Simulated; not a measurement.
# Ag4Sb4S8, PBE: a self-consistent calculation at fixed positions

Program: an electronic-structure code (development build), plane waves with its own PAW datasets. The cell is a crystal's, with a point defect. It was generated, and needn't be a real material. It carries a charge of +1 e.

## Input

Lengths are in Å, energies in eV and positions fractional. Keys for the starting density, mixing and convergence are left out.

```yaml
crystal:
  lattice:
    - [-0.073896, 4.413689, 0.09829]
    - [6.138548, -2.314384, 0.146483]
    - [1.472149, -0.32399, -12.822409]
  atoms:
    - { symbol: Ag, position: [0.018958, 0.017481, 0.995225] }
    - { symbol: Ag, position: [0.906416, 0.983743, 0.505497] }
    - { symbol: Ag, position: [0.469311, 0.993933, 0.75029] }
    - { symbol: Ag, position: [0.477655, 0.977682, 0.248751] }
    - { symbol: Sb, position: [0.187391, 0.498733, 0.620303] }
    - { symbol: Sb, position: [0.703522, 0.483711, 0.37384] }
    - { symbol: S, position: [0.749944, 0.492452, 0.881576] }
    - { symbol: Sb, position: [0.250961, 0.512349, 0.123943] }
    - { symbol: S, position: [0.446285, 0.288736, 0.553009] }
    - { symbol: Sb, position: [0.164159, 0.719474, 0.441728] }
    - { symbol: S, position: [0.457, 0.709984, 0.951846] }
    - { symbol: S, position: [0.762502, 0.286189, 0.044441] }
    - { symbol: S, position: [0.256346, 0.216748, 0.830061] }
    - { symbol: S, position: [0.019163, 0.759804, 0.169242] }
    - { symbol: S, position: [0.669336, 0.784098, 0.66346] }
    - { symbol: S, position: [0.904109, 0.21801, 0.329815] }
kpoints:
  mp_grid: { grid: [5, 3, 2], shift: [0.5, 0.5, 0.0] }
magnetization:
  spin_polarized: false
scf:
  occupations: { method: fermi_dirac, width: 0.0535 }
  lower_state_search: "off"
hamiltonian:
  pseudopotentials: { kind: paw }
  xc: pbe
total_charge: 1
basis:
  ecutwfc: 420
```

## Result

- Free energy: -63521.1775 eV per cell, -3970.0736 eV per atom (its zero depends on the PAW datasets)
- Energy extrapolated to zero smearing: -63521.1481 eV per cell
- Valence electrons: 183
- k-points at the start of the run: 16
- Spin: not polarised

Electrons near each atom are the smooth valence density's integral over a sphere (radii in Å: Ag 1.40, Sb 1.40, S 1.32). The spheres may overlap, only waves up to 11 Å⁻¹ are summed, and the values aren't ionic charges.

| Atom | Electrons |
|---|---|
| Ag 1 | 17.99 |
| Ag 2 | 18.15 |
| Ag 3 | 18.12 |
| Ag 4 | 18.24 |
| Sb 5 | 13.25 |
| Sb 6 | 13.42 |
| S 7 | 4.95 |
| Sb 8 | 13.16 |
| S 9 | 5.38 |
| Sb 10 | 13.58 |
| S 11 | 5.15 |
| S 12 | 5.28 |
| S 13 | 5.23 |
| S 14 | 5.46 |
| S 15 | 5.50 |
| S 16 | 5.46 |

Long-wave Fourier components of the smooth valence density, as the integral over the cell of the density times exp(-iG·r), in electrons:

| h k l | d, Å | Re | Im |
|---|---|---|---|
| 0 0 1 | 12.853 | -14.1 | -8.73 |
| 0 0 2 | 6.426 | 12.7 | -2.82 |
| 0 1 0 | 6.082 | 21.9 | 10.2 |
| 0 1 1 | 5.678 | 11.7 | -1.16 |
| 0 1 -1 | 5.333 | 1.46 | -17.3 |
| 0 1 2 | 4.608 | -4.59 | 9.18 |
| 0 0 3 | 4.284 | 2.60 | -7.22 |
| 0 1 -2 | 4.249 | -7.90 | -3.95 |
| 1 -1 0 | 4.184 | -11.8 | 8.72 |
| 1 0 0 | 4.106 | 2.37 | -11.9 |
| 1 -1 -1 | 4.066 | 12.8 | -7.36 |
| 1 0 -1 | 3.929 | -7.28 | -1.49 |
| 1 -1 1 | 3.897 | 1.81 | 11.6 |
| 1 0 1 | 3.893 | 2.53 | -12.9 |

This state isn't known to be the ground state.
